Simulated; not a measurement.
# Pd3La, PBE: a self-consistent calculation at fixed positions

Program: an electronic-structure code (development build), plane waves with its own PAW datasets. The cell matches entry 1523422 of the Crystallography Open Database, at 0.998 times its volume per atom.

## Input

Lengths are in Å, energies in eV and positions fractional. Keys for the starting density, mixing and convergence are left out.

```yaml
crystal:
  lattice:
    - [4.224811, 0.0, 0.0]
    - [0.0, 4.224811, 0.0]
    - [0.0, 0.0, 4.224811]
  atoms:
    - { symbol: Pd, position: [0.0, 0.5, 0.5] }
    - { symbol: Pd, position: [0.5, 0.0, 0.5] }
    - { symbol: Pd, position: [0.5, 0.5, 0.0] }
    - { symbol: La, position: [0.0, 0.0, 0.0] }
kpoints:
  mp_grid: { grid: [4, 4, 4], shift: [0.5, 0.5, 0.5] }
magnetization:
  spin_polarized: false
scf:
  occupations: { method: fermi_dirac }
  lower_state_search: "off"
hamiltonian:
  pseudopotentials: { kind: paw }
  xc: pbe
basis:
  ecutwfc: 420
```

## Result

- Free energy: -27171.7862 eV per cell, -6792.9465 eV per atom (its zero depends on the PAW datasets)
- Energy extrapolated to zero smearing: -27171.7405 eV per cell
- Valence electrons: 65
- k-points at the start of the run: 4
- Spin: not polarised

Electrons near each atom are the smooth valence density's integral over a sphere (radii in Å: Pd 1.40, La 1.40). The spheres may overlap, only waves up to 11 Å⁻¹ are summed, and the values aren't ionic charges.

| Atom | Electrons |
|---|---|
| Pd 1 | 17.27 |
| Pd 2 | 17.27 |
| Pd 3 | 17.27 |
| La 4 | 8.39 |

Long-wave Fourier components of the smooth valence density, as its integral over the cell times exp(-iG·r), in electrons:

| h k l | d, Å | Re | Im |
|---|---|---|---|
| 0 0 1 | 4.225 | -8.02 | 0.00 |
| 0 1 0 | 4.225 | -8.02 | 0.00 |
| 1 0 0 | 4.225 | -8.02 | 0.00 |
| 0 1 1 | 2.987 | -7.62 | 0.00 |
| 0 1 -1 | 2.987 | -7.62 | 0.00 |
| 1 0 1 | 2.987 | -7.62 | 0.00 |
| 1 0 -1 | 2.987 | -7.62 | 0.00 |
| 1 1 0 | 2.987 | -7.62 | 0.00 |
| 1 -1 0 | 2.987 | -7.62 | 0.00 |
| 1 1 1 | 2.439 | 31.3 | 0.00 |
| 1 1 -1 | 2.439 | 31.3 | 0.00 |
| 1 -1 1 | 2.439 | 31.3 | 0.00 |
| 1 -1 -1 | 2.439 | 31.3 | 0.00 |
| 0 0 2 | 2.112 | 25.7 | 0.00 |

This state isn't known to be the ground state.
